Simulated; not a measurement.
# Al7As8, PBE: a self-consistent calculation at fixed positions

Program: an electronic-structure code (development build), plane waves with its own PAW datasets. The cell is a crystal's, with a point defect. It was generated, and needn't be a real material.

## Input

Lengths are in Å, energies in eV and positions fractional. Keys for the starting density, mixing and convergence are left out.

```yaml
crystal:
  lattice:
    - [0.0, 5.68168184, 5.68168184]
    - [5.68168184, 0.0, 5.68168184]
    - [5.68168184, 5.68168184, 0.0]
  atoms:
    - { symbol: Al, position: [0.0, 0.0, 0.5] }
    - { symbol: Al, position: [0.0, 0.5, 0.0] }
    - { symbol: Al, position: [0.0, 0.5, 0.5] }
    - { symbol: Al, position: [0.5, 0.0, 0.0] }
    - { symbol: Al, position: [0.5, 0.0, 0.5] }
    - { symbol: Al, position: [0.5, 0.5, 0.0] }
    - { symbol: Al, position: [0.5, 0.5, 0.5] }
    - { symbol: As, position: [0.130356115, 0.130356115, 0.130356115], spin: 0.5 }
    - { symbol: As, position: [0.130356115, 0.130356115, 0.608931654], spin: 0.5 }
    - { symbol: As, position: [0.130356115, 0.608931654, 0.130356115], spin: 0.5 }
    - { symbol: As, position: [0.125, 0.625, 0.625] }
    - { symbol: As, position: [0.608931654, 0.130356115, 0.130356115], spin: 0.5 }
    - { symbol: As, position: [0.625, 0.125, 0.625] }
    - { symbol: As, position: [0.625, 0.625, 0.125] }
    - { symbol: As, position: [0.625, 0.625, 0.625] }
kpoints:
  mp_grid: { grid: [3, 3, 3], shift: [0.0, 0.0, 0.0] }
magnetization:
  spin_polarized: true
scf:
  occupations: { method: fermi_dirac }
hamiltonian:
  pseudopotentials: { kind: paw }
  xc: pbe
basis:
  ecutwfc: 420
total_charge: -1
```

## Result

- Free energy: -42609.4942 eV per cell, -2840.6329 eV per atom (its zero depends on the PAW datasets)
- Energy extrapolated to zero smearing: -42609.3938 eV per cell
- Valence electrons: 142
- k-points at the start of the run: 4
- Spin: collinear, with every site's spin moment under 0.01 μB

Electrons near each atom are the smooth valence density's integral over a sphere (radii in Å: Al 1.40, As 1.40). The spheres may overlap, only waves up to 11 Å⁻¹ are summed, and the values aren't ionic charges.

| Atom | Electrons |
|---|---|
| Al 1 | 2.27 |
| Al 2 | 2.27 |
| Al 3 | 2.27 |
| Al 4 | 2.27 |
| Al 5 | 2.27 |
| Al 6 | 2.27 |
| Al 7 | 2.22 |
| As 8 | 14.18 |
| As 9 | 14.18 |
| As 10 | 14.18 |
| As 11 | 14.32 |
| As 12 | 14.18 |
| As 13 | 14.32 |
| As 14 | 14.32 |
| As 15 | 14.32 |

Long-wave Fourier components of the smooth valence density, as its integral over the cell times exp(-iG·r), in electrons:

| h k l | d, Å | Re | Im |
|---|---|---|---|
| 0 0 1 | 6.561 | -3.85 | -2.08 |
| 0 1 0 | 6.561 | -3.85 | -2.08 |
| 1 0 0 | 6.561 | -3.85 | -2.08 |
| 1 1 1 | 6.561 | -3.85 | 2.08 |
| 0 1 1 | 5.682 | -5.38 | 0.00 |
| 1 0 1 | 5.682 | -5.38 | 0.00 |
| 1 1 0 | 5.682 | -5.38 | 0.00 |
| 0 1 -1 | 4.018 | -0.81 | 0.00 |
| 1 0 -1 | 4.018 | -0.81 | 0.00 |
| 1 1 2 | 4.018 | -0.81 | 0.00 |
| 1 2 1 | 4.018 | -0.81 | 0.00 |
| 1 -1 0 | 4.018 | -0.81 | 0.00 |
| 2 1 1 | 4.018 | -0.81 | 0.00 |
| 0 1 2 | 3.426 | -1.04 | 0.80 |

This state isn't known to be the ground state.
